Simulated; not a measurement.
# Cs2AsI6, RPBE: a self-consistent calculation at fixed positions

Program: an electronic-structure code (development build), plane waves with its own PAW datasets. The cell is a known structure type with other elements put in, then strained and with its atoms displaced. It was generated, and needn't be a real material.

## Input

Lengths are in Å, energies in eV and positions fractional. Keys for the starting density, mixing and convergence are left out.

```yaml
crystal:
  lattice:
    - [0.032308, 5.830388, 5.849135]
    - [5.860277, 0.054058, 5.827385]
    - [5.834248, 5.782609, 0.080087]
  atoms:
    - { symbol: Cs, position: [0.254118, 0.25008, 0.259189] }
    - { symbol: Cs, position: [0.752297, 0.752934, 0.735921] }
    - { symbol: As, position: [0.987533, 0.013524, 0.998672] }
    - { symbol: I, position: [0.756423, 0.213048, 0.228037] }
    - { symbol: I, position: [0.205334, 0.756258, 0.231116] }
    - { symbol: I, position: [0.239156, 0.768464, 0.760525] }
    - { symbol: I, position: [0.763507, 0.228243, 0.771009] }
    - { symbol: I, position: [0.205206, 0.232429, 0.79413] }
    - { symbol: I, position: [0.771688, 0.770091, 0.244327] }
kpoints:
  mp_grid: { grid: [3, 3, 3], shift: [0.5, 0.5, 0.5] }
magnetization:
  spin_polarized: false
scf:
  occupations: { method: gaussian, width: 0.0762 }
  lower_state_search: "off"
hamiltonian:
  pseudopotentials: { kind: paw }
  xc: rpbe
basis:
  ecutwfc: 420
```

## Result

- Free energy: -61360.1977 eV per cell, -6817.7997 eV per atom (its zero depends on the PAW datasets)
- Energy extrapolated to zero smearing: -61360.1922 eV per cell
- Valence electrons: 135
- k-points at the start of the run: 14
- Spin: not polarised

Electrons near each atom are the smooth valence density's integral over a sphere (radii in Å: Cs 1.40, As 1.40, I 1.40). The spheres may overlap, only waves up to 11 Å⁻¹ are summed, and the values aren't ionic charges.

| Atom | Electrons |
|---|---|
| Cs 1 | 6.70 |
| Cs 2 | 6.70 |
| As 3 | 14.21 |
| I 4 | 15.19 |
| I 5 | 15.16 |
| I 6 | 15.11 |
| I 7 | 15.14 |
| I 8 | 15.17 |
| I 9 | 15.15 |

Long-wave Fourier components of the smooth valence density, as its integral over the cell times exp(-iG·r), in electrons:

| h k l | d, Å | Re | Im |
|---|---|---|---|
| 1 1 1 | 6.765 | 32.8 | 1.47 |
| 1 0 0 | 6.715 | 26.8 | 2.04 |
| 0 1 0 | 6.681 | 25.0 | -0.59 |
| 0 0 1 | 6.641 | 24.0 | -0.39 |
| 0 1 1 | 5.831 | 30.3 | -6.24 |
| 1 1 0 | 5.797 | 30.2 | 4.80 |
| 1 0 1 | 5.779 | 30.7 | -1.28 |
| 1 2 1 | 4.132 | -1.42 | 1.17 |
| 2 1 1 | 4.129 | -0.18 | -2.26 |
| 1 1 2 | 4.106 | -1.33 | -10.9 |
| 1 -1 0 | 4.103 | -2.85 | 3.70 |
| 1 0 -1 | 4.091 | -1.96 | -0.89 |
| 0 1 -1 | 4.057 | -2.61 | -4.86 |
| 1 2 2 | 3.528 | 7.72 | -2.53 |

This state isn't known to be the ground state.
